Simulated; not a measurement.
# Mg2Se2O6, a composed functional: a self-consistent calculation at fixed positions

Program: an electronic-structure code (development build), plane waves with its own PAW datasets. The cell is a known structure type with other elements put in, at an estimated volume, with no exact symmetry. It was generated, and needn't be a real material.

## Input

Lengths are in Å, energies in eV and positions fractional. Keys for the starting density, mixing and convergence are left out.

```yaml
crystal:
  lattice:
    - [5.29505653, 0.02289207, -0.01165078]
    - [-2.62770333, 4.55607723, -0.0142063]
    - [-2.65349803, 1.48608599, 5.70269595]
  atoms:
    - { symbol: Mg, position: [0.988812, 0.006974, 0.987382] }
    - { symbol: Mg, position: [0.506263, 0.491923, 0.505812] }
    - { symbol: Se, position: [0.24065, 0.734928, 0.752875] }
    - { symbol: Se, position: [0.741764, 0.252484, 0.240273] }
    - { symbol: O, position: [0.512008, 0.759281, 0.734701] }
    - { symbol: O, position: [0.266382, 0.044199, 0.737765] }
    - { symbol: O, position: [0.969489, 0.470878, 0.755749] }
    - { symbol: O, position: [0.464293, 0.266292, 0.245327] }
    - { symbol: O, position: [0.743719, 0.969194, 0.264058] }
    - { symbol: O, position: [0.016603, 0.516501, 0.255519] }
kpoints:
  mp_grid: { grid: [4, 4, 3], shift: [0.0, 0.0, 0.0] }
magnetization:
  spin_polarized: false
scf:
  occupations: { method: fermi_dirac, width: 0.0305 }
  lower_state_search: "off"
hamiltonian:
  pseudopotentials: { kind: paw }
  xc: { exchange: r2scan, correlation: pbe }
basis:
  ecutwfc: 500
```

## Result

- Free energy: -18201.2305 eV per cell, -1820.1231 eV per atom (its zero depends on the PAW datasets)
- Energy extrapolated to zero smearing: -18201.2265 eV per cell
- Valence electrons: 88
- k-points at the start of the run: 26
- Spin: not polarised

Electrons near each atom are the smooth valence density's integral over a sphere (radii in Å: Mg 1.40, Se 1.40, O 0.95). The spheres may overlap, only waves up to 11 Å⁻¹ are summed, and the values aren't ionic charges.

| Atom | Electrons |
|---|---|
| Mg 1 | 8.54 |
| Mg 2 | 8.70 |
| Se 3 | 20.37 |
| Se 4 | 20.27 |
| O 5 | 6.24 |
| O 6 | 6.02 |
| O 7 | 6.27 |
| O 8 | 6.03 |
| O 9 | 6.20 |
| O 10 | 6.23 |

Long-wave Fourier components of the smooth valence density, as the integral over the cell of the density times exp(-iG·r), in electrons:

| h k l | d, Å | Re | Im |
|---|---|---|---|
| 0 0 1 | 5.703 | -0.01 | 0.99 |
| 1 0 0 | 4.431 | -0.91 | 0.54 |
| 0 1 0 | 4.422 | -1.99 | -1.69 |
| 1 -1 -1 | 4.409 | -0.21 | 1.51 |
| 1 0 -1 | 4.064 | -16.1 | -0.50 |
| 1 -1 0 | 4.028 | -16.2 | -0.02 |
| 0 1 1 | 4.014 | -16.4 | -0.98 |
| 0 1 -1 | 3.136 | 40.5 | -1.22 |
| 1 -1 -2 | 3.120 | 42.7 | -0.46 |
| 1 0 1 | 3.119 | 42.3 | 1.67 |
| 0 0 2 | 2.852 | -32.4 | -0.66 |
| 1 0 -2 | 2.756 | -0.10 | -2.32 |
| 1 -1 1 | 2.739 | -2.23 | 0.32 |
| 0 1 2 | 2.727 | -0.18 | 1.07 |

This state isn't known to be the ground state.
